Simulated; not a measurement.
# Ag3BO3, HSE06: a self-consistent calculation at fixed positions

Program: an electronic-structure code (development build), plane waves with its own PAW datasets. The cell is strained, with displaced atoms. It was generated, and needn't be a real material.

## Input

Lengths are in Å, energies in eV and positions fractional. Keys for the starting density, mixing and convergence are left out.

```yaml
crystal:
  lattice:
    - [4.908715, 2.890198, 1.173481]
    - [-4.765598, 2.704928, 1.015132]
    - [-0.08889, -5.64975, 1.232445]
  atoms:
    - { symbol: Ag, position: [0.505731, 0.497205, 0.996903] }
    - { symbol: Ag, position: [0.000366, 0.502391, 0.494601] }
    - { symbol: Ag, position: [0.498203, 0.002507, 0.505042] }
    - { symbol: B, position: [0.993481, 0.993283, 0.99396] }
    - { symbol: O, position: [0.858211, 0.120912, 0.99351] }
    - { symbol: O, position: [0.988681, 0.857541, 0.138198] }
    - { symbol: O, position: [0.149514, 0.010851, 0.876847] }
kpoints:
  mp_grid: { grid: [3, 4, 3], shift: [0, 0, 0] }
magnetization:
  spin_polarized: false
scf:
  occupations: { method: gaussian, width: 0.0101 }
hamiltonian:
  pseudopotentials: { kind: paw }
  xc: hse06
basis:
  ecutwfc: 420
```

## Result

The hybrid ran on the mesh above. Its free energy and density were then corrected to a 6×6×6 mesh, by adding the change that a PBE run showed between the two meshes.

- Free energy: -24637.1417 eV per cell, -3519.5917 eV per atom (its zero depends on the PAW datasets)
- Valence electrons: 78
- k-points at the start of the run: 19
- Spin: not polarised

Electrons near each atom are the smooth valence density's integral over a sphere (radii in Å: Ag 1.40, B 1.15, O 0.95). The spheres may overlap, only waves up to 11 Å⁻¹ are summed, and the values aren't ionic charges.

| Atom | Electrons |
|---|---|
| Ag 1 | 18.19 |
| Ag 2 | 18.05 |
| Ag 3 | 18.04 |
| B 4 | 6.10 |
| O 5 | 5.98 |
| O 6 | 5.94 |
| O 7 | 5.92 |

Long-wave Fourier components of the smooth valence density, as its integral over the cell times exp(-iG·r), in electrons:

| h k l | d, Å | Re | Im |
|---|---|---|---|
| 1 0 -1 | 4.947 | -7.95 | 5.29 |
| 1 -1 0 | 4.833 | -7.23 | -4.21 |
| 0 1 -1 | 4.782 | -7.60 | -3.61 |
| 0 0 1 | 3.206 | -0.81 | 0.16 |
| 1 0 0 | 3.187 | -1.47 | 0.56 |
| 0 1 0 | 3.109 | -0.84 | -0.08 |
| 2 -1 -1 | 2.844 | -13.9 | 1.00 |
| 1 1 -2 | 2.813 | -14.2 | -0.72 |
| 1 -2 1 | 2.750 | -13.5 | 0.37 |
| 1 -1 1 | 2.692 | 39.1 | -0.26 |
| 1 -1 -1 | 2.651 | 39.1 | -0.22 |
| 1 1 -1 | 2.614 | 37.2 | -0.35 |
| 2 0 -2 | 2.473 | 27.7 | 7.67 |
| 2 -2 0 | 2.416 | 27.6 | -8.40 |

This state isn't known to be the ground state.
